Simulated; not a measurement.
# Lu10H6, r2SCAN: a self-consistent calculation at fixed positions

Program: an electronic-structure code (development build), plane waves with its own PAW datasets. The cell is a known structure type with other elements put in, at an estimated volume. It was generated, and needn't be a real material.

## Input

Lengths are in Å, energies in eV and positions fractional. Keys for the starting density, mixing and convergence are left out.

```yaml
crystal:
  lattice:
    - [7.741075, 0.0, 0.0]
    - [-3.870538, 6.703969, 0.0]
    - [0.0, 0.0, 5.842774]
  atoms:
    - { symbol: Lu, position: [0.3333, 0.6667, 0.0] }
    - { symbol: Lu, position: [0.6666, 0.3333, 0.5] }
    - { symbol: Lu, position: [0.6667, 0.3333, 0.0] }
    - { symbol: Lu, position: [0.3334, 0.6667, 0.5] }
    - { symbol: Lu, position: [0.24, 0.0, 0.25] }
    - { symbol: Lu, position: [0.24, 0.24, 0.75] }
    - { symbol: Lu, position: [0.0, 0.24, 0.25] }
    - { symbol: Lu, position: [0.76, 0.0, 0.75] }
    - { symbol: Lu, position: [0.76, 0.76, 0.25] }
    - { symbol: Lu, position: [0.0, 0.76, 0.75] }
    - { symbol: H, position: [0.58, 0.0, 0.25] }
    - { symbol: H, position: [0.58, 0.58, 0.75] }
    - { symbol: H, position: [0.0, 0.58, 0.25] }
    - { symbol: H, position: [0.42, 0.0, 0.75] }
    - { symbol: H, position: [0.42, 0.42, 0.25] }
    - { symbol: H, position: [0.0, 0.42, 0.75] }
kpoints:
  mp_grid: { grid: [3, 3, 3], shift: [0.0, 0.0, 0.5] }
magnetization:
  spin_polarized: false
scf:
  occupations: { method: methfessel_paxton, width: 0.0117 }
  lower_state_search: "off"
hamiltonian:
  pseudopotentials: { kind: paw }
  xc: r2scan
basis:
  ecutwfc: 500
```

## Result

- Free energy: -147526.7351 eV per cell, -9220.4209 eV per atom (its zero depends on the PAW datasets)
- Energy extrapolated to zero smearing: -147526.7350 eV per cell
- Valence electrons: 256
- k-points at the start of the run: 10
- Spin: not polarised

Electrons near each atom are the smooth valence density's integral over a sphere (radii in Å: Lu 1.40, H 0.66). The spheres may overlap, only waves up to 11 Å⁻¹ are summed, and the values aren't ionic charges.

| Atom | Electrons |
|---|---|
| Lu 1 | 22.98 |
| Lu 2 | 22.98 |
| Lu 3 | 22.98 |
| Lu 4 | 22.98 |
| Lu 5 | 22.90 |
| Lu 6 | 22.89 |
| Lu 7 | 22.89 |
| Lu 8 | 22.90 |
| Lu 9 | 22.89 |
| Lu 10 | 22.89 |
| H 11 | 0.54 |
| H 12 | 0.54 |
| H 13 | 0.54 |
| H 14 | 0.54 |
| H 15 | 0.54 |
| H 16 | 0.54 |

Long-wave Fourier components of the smooth valence density, as its integral over the cell times exp(-iG·r), in electrons:

| h k l | d, Å | Re | Im |
|---|---|---|---|
| 0 1 0 | 6.704 | 4.35 | 0.00 |
| 1 0 0 | 6.704 | 4.33 | 0.00 |
| 1 -1 0 | 6.704 | 4.33 | 0.00 |
| 1 0 1 | 4.405 | 0.02 | 0.00 |
| 1 0 -1 | 4.405 | 0.02 | 0.00 |
| 1 -1 1 | 4.405 | -0.02 | 0.00 |
| 1 -1 -1 | 4.405 | -0.02 | 0.00 |
| 1 -2 0 | 3.870 | 42.5 | 0.00 |
| 1 1 0 | 3.870 | 42.5 | 0.00 |
| 2 -1 0 | 3.870 | 42.5 | 0.00 |
| 0 2 0 | 3.352 | -69.5 | 0.00 |
| 2 0 0 | 3.352 | -69.5 | 0.00 |
| 2 -2 0 | 3.352 | -69.5 | 0.00 |
| 1 -2 1 | 3.227 | -64.3 | 0.00 |

This state isn't known to be the ground state.
